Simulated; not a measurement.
# Dy2O2I2, HSE06: a self-consistent calculation at fixed positions

Program: an electronic-structure code (development build), plane waves with its own PAW datasets. The cell is a known structure type with other elements put in, at an estimated volume. It was generated, and needn't be a real material.

## Input

Lengths are in Å, energies in eV and positions fractional. Keys for the starting density, mixing and convergence are left out.

```yaml
crystal:
  lattice:
    - [4.08590004, 0.0, 0.0]
    - [0.0, 4.08590004, 0.0]
    - [0.0, 0.0, 9.16177518]
  atoms:
    - { symbol: Dy, position: [0.0, 0.5, 0.131], spin: 5.0 }
    - { symbol: Dy, position: [0.5, 0.0, 0.869], spin: 5.0 }
    - { symbol: O, position: [0.0, 0.0, 0.0], spin: 0.0 }
    - { symbol: O, position: [0.5, 0.5, 0.0], spin: 0.0 }
    - { symbol: I, position: [0.0, 0.5, 0.672], spin: 0.0 }
    - { symbol: I, position: [0.5, 0.0, 0.328], spin: 0.0 }
kpoints:
  mp_grid: { grid: [5, 5, 2], shift: [0, 0, 0] }
magnetization:
  spin_polarized: true
scf:
  occupations: { method: fermi_dirac }
hamiltonian:
  pseudopotentials: { kind: paw }
  xc: hse06
basis:
  ecutwfc: 420
```

## Result

- Free energy: -37393.7103 eV per cell, -6232.2850 eV per atom (its zero depends on the PAW datasets)
- Energy extrapolated to zero smearing: -37393.7103 eV per cell
- Valence electrons: 86
- k-points at the start of the run: 12
- Spin: collinear
- Total spin moment of the cell: about 10.0 μB

Electrons near each atom are the smooth valence density's integral over a sphere (radii in Å: Dy 1.40, O 0.95, I 1.40). The spheres may overlap, only waves up to 11 Å⁻¹ are summed, and the values aren't ionic charges. The spin moments are the program's own, from other spheres that don't overlap.

| Atom | Electrons | Spin moment, μB |
|---|---|---|
| Dy 1 | 17.56 | 4.96 |
| Dy 2 | 17.56 | 4.96 |
| O 3 | 5.70 | -0.01 |
| O 4 | 5.70 | -0.01 |
| I 5 | 15.14 | -0.01 |
| I 6 | 15.14 | -0.01 |

Long-wave Fourier components of the smooth valence density, as its integral over the cell times exp(-iG·r), in electrons:

| h k l | d, Å | Re | Im |
|---|---|---|---|
| 0 0 1 | 9.162 | 22.1 | 0.00 |
| 0 0 2 | 4.581 | -6.14 | 0.00 |
| 0 1 1 | 3.732 | 0.00 | -0.34 |
| 0 1 -1 | 3.732 | 0.00 | 0.34 |
| 1 0 1 | 3.732 | 0.00 | 0.34 |
| 1 0 -1 | 3.732 | 0.00 | -0.34 |
| 0 0 3 | 3.054 | 9.86 | 0.00 |
| 0 1 2 | 3.049 | 0.00 | 42.2 |
| 0 1 -2 | 3.049 | 0.00 | -42.2 |
| 1 0 2 | 3.049 | 0.00 | -42.2 |
| 1 0 -2 | 3.049 | 0.00 | 42.2 |
| 1 1 0 | 2.889 | -34.8 | 0.00 |
| 1 -1 0 | 2.889 | -34.8 | 0.00 |
| 1 1 1 | 2.755 | 1.49 | -0.01 |

This state isn't known to be the ground state. A hybrid can settle in a wrong state on a partly filled d or f shell, so these values are doubtful.
